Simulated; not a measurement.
# C2, B3LYP: a self-consistent calculation at fixed positions

Program: an electronic-structure code (development build), plane waves with its own PAW datasets. The system is an isolated atom, molecule or cluster in a periodic box.

## Input

Lengths are in Å, energies in eV and positions fractional. Keys for the starting density, mixing and convergence are left out.

```yaml
crystal:
  lattice:
    - [9.158913, 0.0, 0.0]
    - [0.0, 9.158913, 0.0]
    - [0.0, 0.0, 9.158913]
  atoms:
    - { symbol: C, position: [0.5, 0.5, 0.418435652], spin: 0.5 }
    - { symbol: C, position: [0.5, 0.5, 0.581564348], spin: 0.5 }
kpoints:
  mp_grid: { grid: [1, 1, 1], shift: [0, 0, 0] }
magnetization:
  spin_polarized: true
scf:
  occupations: { method: fermi_dirac, width: 0.0454 }
hamiltonian:
  pseudopotentials: { kind: paw }
  xc: b3lyp
basis:
  ecutwfc: 420
total_charge: 1
```

## Result

- Free energy: -486.1449 eV per cell, -243.0725 eV per atom (its zero depends on the PAW datasets)
- Valence electrons: 7
- k-points at the start of the run: 1
- Spin: collinear
- Total spin moment of the cell: about 3.0 μB

Electrons near each atom are the smooth valence density's integral over a sphere (radii in Å: C 1.06). The spheres may overlap, only waves up to 11 Å⁻¹ are summed, and the values aren't ionic charges. The spin moments are the program's own, from other spheres that don't overlap.

| Atom | Electrons | Spin moment, μB |
|---|---|---|
| C 1 | 3.16 | 0.64 |
| C 2 | 3.16 | 0.64 |

Long-wave Fourier components of the smooth valence density, as its integral over the cell times exp(-iG·r), in electrons:

| h k l | d, Å | Re | Im |
|---|---|---|---|
| 0 0 1 | 9.159 | -5.73 | 0.00 |
| 0 1 0 | 9.159 | -6.60 | 0.00 |
| 1 0 0 | 9.159 | -6.60 | 0.00 |
| 0 1 1 | 6.476 | 5.40 | 0.00 |
| 0 1 -1 | 6.476 | 5.40 | 0.00 |
| 1 0 1 | 6.476 | 5.40 | 0.00 |
| 1 0 -1 | 6.476 | 5.40 | 0.00 |
| 1 1 0 | 6.476 | 6.22 | 0.00 |
| 1 -1 0 | 6.476 | 6.22 | 0.00 |
| 1 1 1 | 5.288 | -5.10 | 0.00 |
| 1 1 -1 | 5.288 | -5.10 | 0.00 |
| 1 -1 1 | 5.288 | -5.10 | 0.00 |
| 1 -1 -1 | 5.288 | -5.10 | 0.00 |
| 0 0 2 | 4.580 | 2.86 | 0.00 |

This state isn't known to be the ground state.
